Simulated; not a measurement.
# Zn2SrSb2, r2SCAN: a self-consistent calculation at fixed positions

Program: an electronic-structure code (development build), plane waves with its own PAW datasets. The cell is a known structure type with other elements put in, at an estimated volume, with no exact symmetry. It was generated, and needn't be a real material.

## Input

Lengths are in Å, energies in eV and positions fractional. Keys for the starting density, mixing and convergence are left out.

```yaml
crystal:
  lattice:
    - [2.20742552, 3.83227395, 0.15041206]
    - [-2.24705738, 3.85515551, 0.14929211]
    - [0.0019202, 0.29669598, 7.83288116]
  atoms:
    - { symbol: Zn, position: [0.349634, 0.342406, 0.648978] }
    - { symbol: Zn, position: [0.698213, 0.683218, 0.370443] }
    - { symbol: Sr, position: [0.992772, 0.954639, 0.991303] }
    - { symbol: Sb, position: [0.346371, 0.324157, 0.267153] }
    - { symbol: Sb, position: [0.688201, 0.654485, 0.726757] }
kpoints:
  mp_grid: { grid: [5, 5, 3], shift: [0.5, 0.5, 0.0] }
magnetization:
  spin_polarized: false
scf:
  occupations: { method: fermi_dirac }
  lower_state_search: "off"
hamiltonian:
  pseudopotentials: { kind: paw }
  xc: r2scan
basis:
  ecutwfc: 500
```

## Result

- Free energy: -23207.4844 eV per cell, -4641.4969 eV per atom (its zero depends on the PAW datasets)
- Energy extrapolated to zero smearing: -23207.4832 eV per cell
- Valence electrons: 64
- k-points at the start of the run: 38
- Spin: not polarised

Electrons near each atom are the smooth valence density's integral over a sphere (radii in Å: Zn 1.40, Sr 1.40, Sb 1.40). The spheres may overlap, only waves up to 11 Å⁻¹ are summed, and the values aren't ionic charges.

| Atom | Electrons |
|---|---|
| Zn 1 | 11.21 |
| Zn 2 | 11.21 |
| Sr 3 | 8.04 |
| Sb 4 | 13.29 |
| Sb 5 | 13.34 |

Long-wave Fourier components of the smooth valence density, as its integral over the cell times exp(-iG·r), in electrons:

| h k l | d, Å | Re | Im |
|---|---|---|---|
| 0 0 1 | 7.815 | -9.29 | 1.23 |
| 0 0 2 | 3.908 | -18.4 | 0.30 |
| 0 1 0 | 3.869 | -14.3 | 1.66 |
| 1 1 0 | 3.835 | -15.7 | 4.79 |
| 1 0 0 | 3.835 | -12.8 | 2.67 |
| 1 1 1 | 3.553 | 18.8 | 3.12 |
| 0 1 1 | 3.521 | 6.88 | -2.08 |
| 1 0 1 | 3.498 | 6.42 | -1.71 |
| 0 1 -1 | 3.417 | 16.6 | 2.20 |
| 1 0 -1 | 3.390 | 16.4 | -1.75 |
| 1 1 -1 | 3.343 | 7.18 | -0.62 |
| 1 1 2 | 2.849 | 22.9 | -3.37 |
| 0 1 2 | 2.803 | 3.37 | 5.43 |
| 1 0 2 | 2.792 | 3.19 | 3.31 |

This state isn't known to be the ground state.
